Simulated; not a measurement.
# InNi, ωPBEh: a self-consistent calculation at fixed positions

Program: an electronic-structure code (development build), plane waves with its own PAW datasets. The cell is a known structure type with other elements put in, at an estimated volume. It was generated, and needn't be a real material.

## Input

Lengths are in Å, energies in eV and positions fractional. Keys for the starting density, mixing and convergence are left out.

```yaml
crystal:
  lattice:
    - [0.0, 2.29830349, 2.29830349]
    - [2.29830349, 0.0, 2.29830349]
    - [2.29830349, 2.29830349, 0.0]
  atoms:
    - { symbol: In, position: [0.5, 0.5, 0.5], spin: 0.0 }
    - { symbol: Ni, position: [0.0, 0.0, 0.0], spin: 2.0 }
kpoints:
  mp_grid: { grid: [4, 4, 4], shift: [0, 0, 0] }
magnetization:
  spin_polarized: true
scf:
  occupations: { method: gaussian, width: 0.1383 }
hamiltonian:
  pseudopotentials: { kind: paw }
  xc: wpbeh
basis:
  ecutwfc: 420
```

## Result

The hybrid ran on the mesh above. Its free energy and density were then corrected to a 7×7×7 mesh, by adding the change that a PBE run showed between the two meshes.

- Free energy: -11434.7838 eV per cell, -5717.3919 eV per atom (its zero depends on the PAW datasets)
- Valence electrons: 31
- k-points at the start of the run: 8
- Spin: collinear, with every site's spin moment under 0.01 μB

Electrons near each atom are the smooth valence density's integral over a sphere (radii in Å: In 1.40, Ni 1.38). The spheres may overlap, only waves up to 11 Å⁻¹ are summed, and the values aren't ionic charges.

| Atom | Electrons |
|---|---|
| In 1 | 12.29 |
| Ni 2 | 18.69 |

Long-wave Fourier components of the smooth valence density, as the integral over the cell of the density times exp(-iG·r), in electrons:

| h k l | d, Å | Re | Im |
|---|---|---|---|
| 0 0 1 | 2.654 | 6.17 | 0.00 |
| 0 1 0 | 2.654 | 6.17 | 0.00 |
| 1 0 0 | 2.654 | 6.17 | 0.00 |
| 1 1 1 | 2.654 | 6.17 | 0.00 |
| 0 1 1 | 2.298 | 17.4 | 0.00 |
| 1 0 1 | 2.298 | 17.4 | 0.00 |
| 1 1 0 | 2.298 | 17.4 | 0.00 |
| 0 1 -1 | 1.625 | 12.0 | 0.00 |
| 1 0 -1 | 1.625 | 12.0 | 0.00 |
| 1 1 2 | 1.625 | 12.0 | 0.00 |
| 1 -1 0 | 1.625 | 12.0 | 0.00 |
| 1 2 1 | 1.625 | 12.0 | 0.00 |
| 2 1 1 | 1.625 | 12.0 | 0.00 |
| 0 1 2 | 1.386 | 4.75 | 0.00 |

This state isn't known to be the ground state.
